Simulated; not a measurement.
# Ba6Sn2O2, PBE: a self-consistent calculation at fixed positions

Program: an electronic-structure code (development build), plane waves with its own PAW datasets. The cell is strained, with displaced atoms. It was generated, and needn't be a real material.

## Input

Lengths are in Å, energies in eV and positions fractional. Keys for the starting density, mixing and convergence are left out.

```yaml
crystal:
  lattice:
    - [-0.06691, 7.798381, -0.034898]
    - [7.558287, -0.06691, -0.176463]
    - [3.870472, 3.890413, -5.829336]
  atoms:
    - { symbol: Ba, position: [0.217874, 0.220938, 0.542327] }
    - { symbol: Ba, position: [0.749852, 0.776353, 0.505672] }
    - { symbol: Ba, position: [0.297556, 0.294378, 0.938781] }
    - { symbol: Ba, position: [0.236409, 0.719568, 0.05813] }
    - { symbol: Ba, position: [0.708951, 0.740519, 0.032193] }
    - { symbol: Ba, position: [0.755771, 0.246191, 0.997196] }
    - { symbol: Sn, position: [0.257646, 0.764104, 0.492398] }
    - { symbol: Sn, position: [0.772348, 0.238016, 0.482232] }
    - { symbol: O, position: [0.99371, 0.965028, 0.0378] }
    - { symbol: O, position: [0.489592, 0.487141, 0.047518] }
kpoints:
  mp_grid: { grid: [3, 3, 3], shift: [0.0, 0.5, 0.0] }
magnetization:
  spin_polarized: false
scf:
  occupations: { method: fermi_dirac }
  lower_state_search: "off"
hamiltonian:
  pseudopotentials: { kind: paw }
  xc: pbe
basis:
  ecutwfc: 420
```

## Result

- Free energy: -48889.1470 eV per cell, -4888.9147 eV per atom (its zero depends on the PAW datasets)
- Energy extrapolated to zero smearing: -48889.1279 eV per cell
- Valence electrons: 100
- k-points at the start of the run: 14
- Spin: not polarised

Electrons near each atom are the smooth valence density's integral over a sphere (radii in Å: Ba 1.40, Sn 1.40, O 0.95). The spheres may overlap, only waves up to 11 Å⁻¹ are summed, and the values aren't ionic charges.

| Atom | Electrons |
|---|---|
| Ba 1 | 7.37 |
| Ba 2 | 7.39 |
| Ba 3 | 7.38 |
| Ba 4 | 7.40 |
| Ba 5 | 7.42 |
| Ba 6 | 7.38 |
| Sn 7 | 12.20 |
| Sn 8 | 12.20 |
| O 9 | 5.56 |
| O 10 | 5.59 |

Long-wave Fourier components of the smooth valence density, as the integral over the cell of the density times exp(-iG·r), in electrons:

| h k l | d, Å | Re | Im |
|---|---|---|---|
| 1 0 1 | 6.471 | -1.81 | 0.50 |
| 0 1 1 | 6.437 | -0.03 | 0.98 |
| 1 0 0 | 6.415 | -0.57 | 0.01 |
| 0 1 0 | 6.175 | 0.76 | 1.00 |
| 0 0 1 | 5.719 | 0.23 | -4.05 |
| 1 -1 0 | 5.473 | 1.36 | 4.58 |
| 1 1 1 | 5.377 | 1.26 | -0.83 |
| 1 -1 -1 | 4.007 | 19.5 | -4.96 |
| 1 1 2 | 3.995 | 19.5 | -3.00 |
| 1 -1 1 | 3.904 | 20.0 | 0.87 |
| 2 0 1 | 3.899 | 20.5 | -2.61 |
| 1 1 0 | 3.844 | 21.2 | 1.50 |
| 0 2 1 | 3.776 | 19.3 | 1.23 |
| 0 1 2 | 3.467 | 8.56 | 1.46 |

This state isn't known to be the ground state.
